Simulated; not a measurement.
# Sb2Te2Br2, r2SCAN: a self-consistent calculation at fixed positions

Program: an electronic-structure code (development build), plane waves with its own PAW datasets. The cell is a known structure type with other elements put in, then strained and with its atoms displaced. It was generated, and needn't be a real material.

## Input

Lengths are in Å, energies in eV and positions fractional. Keys for the starting density, mixing and convergence are left out.

```yaml
crystal:
  lattice:
    - [7.385498, 0.085218, -0.093718]
    - [0.417628, 5.901347, 3.790406]
    - [-1.209551, -1.013269, 3.803875]
  atoms:
    - { symbol: Sb, position: [0.758551, 0.516343, 0.625629] }
    - { symbol: Sb, position: [0.24307, 0.475513, 0.367518] }
    - { symbol: Te, position: [0.096991, 0.255554, 0.910359] }
    - { symbol: Te, position: [0.911608, 0.745447, 0.073877] }
    - { symbol: Br, position: [0.635937, 0.204611, 0.21338] }
    - { symbol: Br, position: [0.358217, 0.78878, 0.778575] }
kpoints:
  mp_grid: { grid: [3, 3, 5], shift: [0.0, 0.0, 0.5] }
magnetization:
  spin_polarized: false
scf:
  occupations: { method: fermi_dirac }
  lower_state_search: "off"
hamiltonian:
  pseudopotentials: { kind: paw }
  xc: r2scan
basis:
  ecutwfc: 500
```

## Result

- Free energy: -32575.4881 eV per cell, -5429.2480 eV per atom (its zero depends on the PAW datasets)
- Energy extrapolated to zero smearing: -32575.4874 eV per cell
- Valence electrons: 76
- k-points at the start of the run: 23
- Spin: not polarised

Electrons near each atom are the smooth valence density's integral over a sphere (radii in Å: Sb 1.40, Te 1.40, Br 1.40). The spheres may overlap, only waves up to 11 Å⁻¹ are summed, and the values aren't ionic charges.

| Atom | Electrons |
|---|---|
| Sb 1 | 12.95 |
| Sb 2 | 12.99 |
| Te 3 | 14.17 |
| Te 4 | 14.14 |
| Br 5 | 6.02 |
| Br 6 | 6.02 |

Long-wave Fourier components of the smooth valence density, as its integral over the cell times exp(-iG·r), in electrons:

| h k l | d, Å | Re | Im |
|---|---|---|---|
| 1 0 0 | 6.936 | 17.2 | -0.79 |
| 0 1 0 | 6.669 | -23.7 | -0.58 |
| 1 1 0 | 5.246 | -13.2 | 0.61 |
| 1 -1 0 | 4.463 | 5.88 | -0.34 |
| 1 0 -1 | 3.875 | 17.4 | -1.13 |
| 0 1 1 | 3.789 | 15.3 | 0.72 |
| 1 -1 -1 | 3.749 | 5.13 | -0.63 |
| 0 0 1 | 3.726 | 6.66 | 0.69 |
| 2 0 0 | 3.468 | -12.4 | -0.30 |
| 0 2 0 | 3.335 | -7.75 | 0.82 |
| 2 1 0 | 3.301 | -7.23 | 0.96 |
| 1 2 0 | 3.213 | -4.00 | 1.13 |
| 2 0 -1 | 3.120 | 17.4 | -0.18 |
| 1 1 -1 | 3.057 | -31.9 | 1.31 |

This state isn't known to be the ground state.
